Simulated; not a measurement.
# Fe2Ni2O6, PBE +U: a self-consistent calculation at fixed positions

Program: an electronic-structure code (development build), plane waves with its own PAW datasets. The cell is a known structure type with other elements put in, at an estimated volume. It was generated, and needn't be a real material.

## Input

Lengths are in Å, energies in eV and positions fractional. Keys for the starting density, mixing and convergence are left out.

```yaml
crystal:
  lattice:
    - [5.05685097, 0.0, 0.0]
    - [-2.52842599, 4.37936169, 0.0]
    - [0.0, -2.91957143, 4.66387583]
  atoms:
    - { symbol: Fe, position: [0.35732, 0.71464, 0.07196] }
    - { symbol: Fe, position: [0.64268, 0.28536, 0.92804] }
    - { symbol: Ni, position: [0.14748, 0.29496, 0.44244] }
    - { symbol: Ni, position: [0.85252, 0.70504, 0.55756] }
    - { symbol: O, position: [0.56342, 0.51441, 0.73425] }
    - { symbol: O, position: [0.21984, 0.78326, 0.73425] }
    - { symbol: O, position: [0.95099, 0.17083, 0.73425] }
    - { symbol: O, position: [0.43658, 0.48559, 0.26575] }
    - { symbol: O, position: [0.78016, 0.21674, 0.26575] }
    - { symbol: O, position: [0.04901, 0.82917, 0.26575] }
kpoints:
  mp_grid: { grid: [4, 5, 4], shift: [0.0, 0.0, 0.0] }
magnetization:
  spin_polarized: true
scf:
  occupations: { method: fermi_dirac }
hamiltonian:
  pseudopotentials: { kind: paw }
  xc: pbe
  hubbard:
    projectors: all-electron-ortho-atomic
    sites:
      - { species: Fe, l: d, u_eff: 3.14 }
      - { species: Ni, l: d, u_eff: 4.11 }
basis:
  ecutwfc: 420
```

## Result

- Free energy: -24032.7893 eV per cell, -2403.2789 eV per atom (its zero depends on the PAW datasets)
- Energy extrapolated to zero smearing: -24032.7341 eV per cell
- Valence electrons: 104
- k-points at the start of the run: 42 (the crystal's symmetry wasn't imposed)
- Spin: collinear
- Total spin moment of the cell: about 7.9 μB

Electrons near each atom are the smooth valence density's integral over a sphere (radii in Å: Fe 1.40, Ni 1.38, O 0.95). The spheres may overlap, only waves up to 11 Å⁻¹ are summed, and the values aren't ionic charges. The spin moments are the program's own, from other spheres that don't overlap.

| Atom | Electrons | Spin moment, μB |
|---|---|---|
| Fe 1 | 15.26 | 3.83 |
| Fe 2 | 15.26 | 3.83 |
| Ni 3 | 18.42 | -1.03 |
| Ni 4 | 18.42 | -1.03 |
| O 5 | 5.64 | 0.26 |
| O 6 | 5.64 | 0.26 |
| O 7 | 5.64 | 0.26 |
| O 8 | 5.64 | 0.26 |
| O 9 | 5.64 | 0.26 |
| O 10 | 5.64 | 0.26 |

Long-wave Fourier components of the smooth valence density, as its integral over the cell times exp(-iG·r), in electrons:

| h k l | d, Å | Re | Im |
|---|---|---|---|
| 0 0 1 | 4.664 | -8.31 | 0.00 |
| 1 -1 0 | 4.179 | 4.39 | 0.00 |
| 1 0 0 | 4.179 | 4.39 | 0.00 |
| 0 1 -1 | 4.179 | 4.39 | 0.00 |
| 0 1 0 | 3.712 | -16.6 | 0.00 |
| 1 -1 1 | 3.712 | -16.6 | 0.00 |
| 1 0 -1 | 3.712 | -16.6 | 0.00 |
| 1 -1 -1 | 2.733 | -38.4 | 0.00 |
| 1 0 1 | 2.733 | -38.4 | 0.00 |
| 0 1 -2 | 2.733 | -38.4 | 0.00 |
| 1 -2 1 | 2.528 | 33.5 | 0.00 |
| 2 -1 0 | 2.528 | 33.5 | 0.00 |
| 1 1 -1 | 2.528 | 33.5 | 0.00 |
| 0 1 1 | 2.358 | 1.33 | 0.00 |

This state isn't known to be the ground state.
